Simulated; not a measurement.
# Ba4Ga4H8, r2SCAN: a self-consistent calculation at fixed positions

Program: an electronic-structure code (development build), plane waves with its own PAW datasets. The cell is a known structure type with other elements put in, at an estimated volume. It was generated, and needn't be a real material.

## Input

Lengths are in Å, energies in eV and positions fractional. Keys for the starting density, mixing and convergence are left out.

```yaml
crystal:
  lattice:
    - [7.212335, 0.0, 0.0]
    - [0.0, 4.338664, 0.0]
    - [0.0, 0.0, 9.237586]
  atoms:
    - { symbol: Ba, position: [0.3828, 0.25, 0.1734] }
    - { symbol: Ba, position: [0.1172, 0.75, 0.6734] }
    - { symbol: Ba, position: [0.8828, 0.25, 0.3266] }
    - { symbol: Ba, position: [0.6172, 0.75, 0.8266] }
    - { symbol: Ga, position: [0.4365, 0.25, 0.5351] }
    - { symbol: Ga, position: [0.0635, 0.75, 0.0351] }
    - { symbol: Ga, position: [0.9365, 0.25, 0.9649] }
    - { symbol: Ga, position: [0.5635, 0.75, 0.4649] }
    - { symbol: H, position: [0.2229, 0.25, 0.4822] }
    - { symbol: H, position: [0.2771, 0.75, 0.9822] }
    - { symbol: H, position: [0.7229, 0.25, 0.0178] }
    - { symbol: H, position: [0.7771, 0.75, 0.5178] }
    - { symbol: H, position: [0.1044, 0.75, 0.2056] }
    - { symbol: H, position: [0.3956, 0.25, 0.7056] }
    - { symbol: H, position: [0.6044, 0.75, 0.2944] }
    - { symbol: H, position: [0.8956, 0.25, 0.7944] }
kpoints:
  mp_grid: { grid: [3, 4, 2], shift: [0.0, 0.5, 0.5] }
magnetization:
  spin_polarized: false
scf:
  occupations: { method: fermi_dirac }
  lower_state_search: "off"
hamiltonian:
  pseudopotentials: { kind: paw }
  xc: r2scan
basis:
  ecutwfc: 500
```

## Result

- Free energy: -39151.0430 eV per cell, -2446.9402 eV per atom (its zero depends on the PAW datasets)
- Energy extrapolated to zero smearing: -39150.9412 eV per cell
- Valence electrons: 100
- k-points at the start of the run: 4
- Spin: not polarised

Electrons near each atom are the smooth valence density's integral over a sphere (radii in Å: Ba 1.40, Ga 1.40, H 0.66). The spheres may overlap, only waves up to 11 Å⁻¹ are summed, and the values aren't ionic charges.

| Atom | Electrons |
|---|---|
| Ba 1 | 7.39 |
| Ba 2 | 7.39 |
| Ba 3 | 7.39 |
| Ba 4 | 7.39 |
| Ga 5 | 12.48 |
| Ga 6 | 12.48 |
| Ga 7 | 12.48 |
| Ga 8 | 12.48 |
| H 9 | 0.68 |
| H 10 | 0.68 |
| H 11 | 0.68 |
| H 12 | 0.68 |
| H 13 | 0.68 |
| H 14 | 0.68 |
| H 15 | 0.68 |
| H 16 | 0.68 |

Long-wave Fourier components of the smooth valence density, as its integral over the cell times exp(-iG·r), in electrons:

| h k l | d, Å | Re | Im |
|---|---|---|---|
| 1 0 1 | 5.685 | 32.2 | 0.00 |
| 1 0 -1 | 5.685 | 32.2 | 0.00 |
| 0 0 2 | 4.619 | 26.6 | 0.00 |
| 0 1 1 | 3.927 | -5.94 | 0.00 |
| 0 1 -1 | 3.927 | 5.94 | 0.00 |
| 1 0 2 | 3.890 | -18.1 | 0.00 |
| 1 0 -2 | 3.890 | 18.1 | 0.00 |
| 2 0 0 | 3.606 | 27.6 | 0.00 |
| 1 1 1 | 3.449 | 13.0 | 0.00 |
| 1 1 -1 | 3.449 | 13.0 | 0.00 |
| 1 -1 1 | 3.449 | -13.0 | 0.00 |
| 1 -1 -1 | 3.449 | -13.0 | 0.00 |
| 2 0 1 | 3.359 | 5.44 | 0.00 |
| 2 0 -1 | 3.359 | -5.44 | 0.00 |

This state isn't known to be the ground state.
